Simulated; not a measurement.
# IrRb2F6, PBE: a self-consistent calculation at fixed positions

Program: an electronic-structure code (development build), plane waves with its own PAW datasets. The cell is strained, with displaced atoms. It was generated, and needn't be a real material.

## Input

Lengths are in Å, energies in eV and positions fractional. Keys for the starting density, mixing and convergence are left out.

```yaml
crystal:
  lattice:
    - [3.124207, 5.499788, 0.133699]
    - [-3.091917, 5.481146, 0.085989]
    - [0.0383, 0.101819, 4.779055]
  atoms:
    - { symbol: Ir, position: [0.999211, 0.987144, 0.523118] }
    - { symbol: Rb, position: [0.653361, 0.658939, 0.174782] }
    - { symbol: Rb, position: [0.321395, 0.311797, 0.795219] }
    - { symbol: F, position: [0.111735, 0.203336, 0.271187] }
    - { symbol: F, position: [0.674692, 0.155712, 0.247189] }
    - { symbol: F, position: [0.176505, 0.650489, 0.260542] }
    - { symbol: F, position: [0.314617, 0.852494, 0.729288] }
    - { symbol: F, position: [0.780823, 0.908301, 0.726986] }
    - { symbol: F, position: [0.854905, 0.286812, 0.73632] }
kpoints:
  mp_grid: { grid: [4, 4, 4], shift: [0.5, 0.0, 0.0] }
magnetization:
  spin_polarized: false
scf:
  occupations: { method: fermi_dirac }
  lower_state_search: "off"
hamiltonian:
  pseudopotentials: { kind: paw }
  xc: pbe
basis:
  ecutwfc: 420
```

## Result

- Free energy: -23321.7791 eV per cell, -2591.3088 eV per atom (its zero depends on the PAW datasets)
- Energy extrapolated to zero smearing: -23321.6500 eV per cell
- Valence electrons: 77
- k-points at the start of the run: 32
- Spin: not polarised

Electrons near each atom are the smooth valence density's integral over a sphere (radii in Å: Ir 1.40, Rb 1.40, F 0.96). The spheres may overlap, only waves up to 11 Å⁻¹ are summed, and the values aren't ionic charges.

| Atom | Electrons |
|---|---|
| Ir 1 | 15.87 |
| Rb 2 | 7.44 |
| Rb 3 | 7.45 |
| F 4 | 6.63 |
| F 5 | 6.60 |
| F 6 | 6.61 |
| F 7 | 6.66 |
| F 8 | 6.70 |
| F 9 | 6.70 |

Long-wave Fourier components of the smooth valence density, as its integral over the cell times exp(-iG·r), in electrons:

| h k l | d, Å | Re | Im |
|---|---|---|---|
| 1 1 0 | 5.487 | 15.3 | 0.85 |
| 1 0 0 | 5.421 | 14.7 | 0.79 |
| 0 1 0 | 5.396 | 17.2 | -3.51 |
| 0 0 1 | 4.776 | -11.8 | 2.07 |
| 1 1 1 | 3.678 | -12.0 | -0.12 |
| 1 0 1 | 3.645 | -14.7 | 1.10 |
| 0 1 1 | 3.588 | -13.4 | 7.26 |
| 0 1 -1 | 3.564 | -13.9 | -8.22 |
| 1 1 -1 | 3.531 | -14.3 | -2.50 |
| 1 0 -1 | 3.525 | -13.0 | 0.94 |
| 2 1 0 | 3.160 | 8.23 | -0.90 |
| 1 2 0 | 3.145 | 8.85 | 4.44 |
| 1 -1 0 | 3.108 | 5.72 | 8.74 |
| 2 2 0 | 2.743 | -10.9 | -0.21 |

This state isn't known to be the ground state.
